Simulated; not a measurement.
# Ni3BPr, HSE06: a self-consistent calculation at fixed positions

Program: an electronic-structure code (development build), plane waves with its own PAW datasets. The cell is a known structure type with other elements put in, at an estimated volume. It was generated, and needn't be a real material.

## Input

Lengths are in Å, energies in eV and positions fractional. Keys for the starting density, mixing and convergence are left out.

```yaml
crystal:
  lattice:
    - [3.732519, 0.0, 0.0]
    - [0.0, 3.732519, 0.0]
    - [0.0, 0.0, 4.72848]
  atoms:
    - { symbol: Ni, position: [0.0, 0.5, 0.5] }
    - { symbol: Ni, position: [0.5, 0.0, 0.5] }
    - { symbol: B, position: [0.5, 0.5, 0.665] }
    - { symbol: Pr, position: [0.0, 0.0, 0.0] }
    - { symbol: Ni, position: [0.5, 0.5, 0.1076] }
kpoints:
  mp_grid: { grid: [3, 3, 3], shift: [0, 0, 0] }
magnetization:
  spin_polarized: false
scf:
  occupations: { method: cold, width: 0.0167 }
hamiltonian:
  pseudopotentials: { kind: paw }
  xc: hse06
basis:
  ecutwfc: 420
```

## Result

The hybrid ran on the mesh above. Its free energy and density were then corrected to a 5×5×4 mesh, by adding the change that a PBE run showed between the two meshes.

- Free energy: -24606.8590 eV per cell, -4921.3718 eV per atom (its zero depends on the PAW datasets)
- Valence electrons: 70
- k-points at the start of the run: 6
- Spin: not polarised

Electrons near each atom are the smooth valence density's integral over a sphere (radii in Å: Ni 1.38, B 1.15, Pr 1.40). The spheres may overlap, only waves up to 11 Å⁻¹ are summed, and the values aren't ionic charges.

| Atom | Electrons |
|---|---|
| Ni 1 | 18.07 |
| Ni 2 | 18.07 |
| B 3 | 2.98 |
| Pr 4 | 10.60 |
| Ni 5 | 18.00 |

Long-wave Fourier components of the smooth valence density, as its integral over the cell times exp(-iG·r), in electrons:

| h k l | d, Å | Re | Im |
|---|---|---|---|
| 0 0 1 | 4.729 | -11.7 | -8.07 |
| 0 1 0 | 3.732 | -9.50 | 0.00 |
| 1 0 0 | 3.732 | -9.50 | 0.00 |
| 0 1 1 | 2.930 | -4.57 | 7.28 |
| 0 1 -1 | 2.930 | -4.57 | -7.28 |
| 1 0 1 | 2.930 | -4.57 | 7.28 |
| 1 0 -1 | 2.930 | -4.57 | -7.28 |
| 1 1 0 | 2.639 | -7.13 | 0.00 |
| 1 -1 0 | 2.639 | -7.13 | 0.00 |
| 0 0 2 | 2.364 | 29.7 | -12.4 |
| 1 1 1 | 2.305 | 35.6 | -6.68 |
| 1 1 -1 | 2.305 | 35.6 | 6.68 |
| 1 -1 1 | 2.305 | 35.6 | -6.68 |
| 1 -1 -1 | 2.305 | 35.6 | 6.68 |

This state isn't known to be the ground state.
